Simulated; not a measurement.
# Y2Cl12Li2Cs4, r2SCAN: a self-consistent calculation at fixed positions

Program: an electronic-structure code (development build), plane waves with its own PAW datasets. The cell is strained, with displaced atoms. It was generated, and needn't be a real material.

## Input

Lengths are in Å, energies in eV and positions fractional. Keys for the starting density, mixing and convergence are left out.

```yaml
crystal:
  lattice:
    - [-5.071184, 10.126296, 5.352767]
    - [5.030417, -0.013391, 5.338783]
    - [5.208965, 5.228008, -0.191939]
  atoms:
    - { symbol: "Y", position: [0.999632, 0.01579, 0.00471] }
    - { symbol: "Y", position: [0.488536, 0.479602, 0.985243] }
    - { symbol: Cl, position: [0.386913, 0.619081, 0.221401] }
    - { symbol: Cl, position: [0.862888, 0.13921, 0.245219] }
    - { symbol: Cl, position: [0.129665, 0.870631, 0.248618] }
    - { symbol: Cl, position: [0.610825, 0.366544, 0.251026] }
    - { symbol: Cl, position: [0.135543, 0.880465, 0.762624] }
    - { symbol: Cl, position: [0.614649, 0.404495, 0.72301] }
    - { symbol: Cl, position: [0.369992, 0.624644, 0.710906] }
    - { symbol: Cl, position: [0.859942, 0.060025, 0.816732] }
    - { symbol: Cl, position: [0.130811, 0.363716, 0.768555] }
    - { symbol: Cl, position: [0.621235, 0.865484, 0.760069] }
    - { symbol: Cl, position: [0.373785, 0.150168, 0.237474] }
    - { symbol: Cl, position: [0.86642, 0.578161, 0.270651] }
    - { symbol: Li, position: [0.242497, 0.760262, 0.510791] }
    - { symbol: Li, position: [0.73917, 0.233263, 0.517238] }
    - { symbol: Cs, position: [0.127834, 0.417034, 0.256705] }
    - { symbol: Cs, position: [0.619349, 0.865368, 0.245615] }
    - { symbol: Cs, position: [0.366389, 0.130699, 0.762282] }
    - { symbol: Cs, position: [0.872603, 0.655983, 0.754012] }
kpoints:
  mp_grid: { grid: [2, 3, 3], shift: [0.5, 0.5, 0.0] }
magnetization:
  spin_polarized: false
scf:
  occupations: { method: fermi_dirac, width: 0.0525 }
  lower_state_search: "off"
hamiltonian:
  pseudopotentials: { kind: paw }
  xc: r2scan
basis:
  ecutwfc: 500
```

## Result

- Free energy: -43923.2035 eV per cell, -2196.1602 eV per atom (its zero depends on the PAW datasets)
- Energy extrapolated to zero smearing: -43923.2035 eV per cell
- Valence electrons: 148
- k-points at the start of the run: 9
- Spin: not polarised

Electrons near each atom are the smooth valence density's integral over a sphere (radii in Å: Y 1.40, Cl 1.28, Li 1.40, Cs 1.40). The spheres may overlap, only waves up to 11 Å⁻¹ are summed, and the values aren't ionic charges.

| Atom | Electrons |
|---|---|
| Y 1 | 8.84 |
| Y 2 | 9.00 |
| Cl 3 | 6.31 |
| Cl 4 | 6.27 |
| Cl 5 | 6.28 |
| Cl 6 | 6.26 |
| Cl 7 | 6.28 |
| Cl 8 | 6.33 |
| Cl 9 | 6.28 |
| Cl 10 | 6.31 |
| Cl 11 | 6.26 |
| Cl 12 | 6.25 |
| Cl 13 | 6.31 |
| Cl 14 | 6.22 |
| Li 15 | 2.58 |
| Li 16 | 2.49 |
| Cs 17 | 6.69 |
| Cs 18 | 6.68 |
| Cs 19 | 6.69 |
| Cs 20 | 6.68 |

Long-wave Fourier components of the smooth valence density, as its integral over the cell times exp(-iG·r), in electrons:

| h k l | d, Å | Re | Im |
|---|---|---|---|
| 1 0 0 | 11.964 | -2.92 | -1.45 |
| 0 1 0 | 6.458 | -1.63 | 0.48 |
| 1 0 1 | 6.363 | 3.10 | -1.05 |
| 0 0 1 | 6.251 | 15.7 | 0.17 |
| 0 1 1 | 6.188 | 0.45 | 0.62 |
| 2 0 0 | 5.982 | 9.89 | 0.62 |
| 1 -1 0 | 5.971 | 15.7 | 0.15 |
| 1 1 1 | 5.962 | 10.6 | 0.76 |
| 1 1 0 | 5.433 | 19.2 | 3.71 |
| 2 0 1 | 5.145 | 19.1 | 1.27 |
| 1 -1 -1 | 5.125 | 19.8 | -3.82 |
| 1 0 -1 | 4.971 | 0.65 | 0.20 |
| 2 1 1 | 4.760 | 0.70 | -6.96 |
| 2 -1 0 | 4.658 | -4.89 | 1.23 |

This state isn't known to be the ground state.
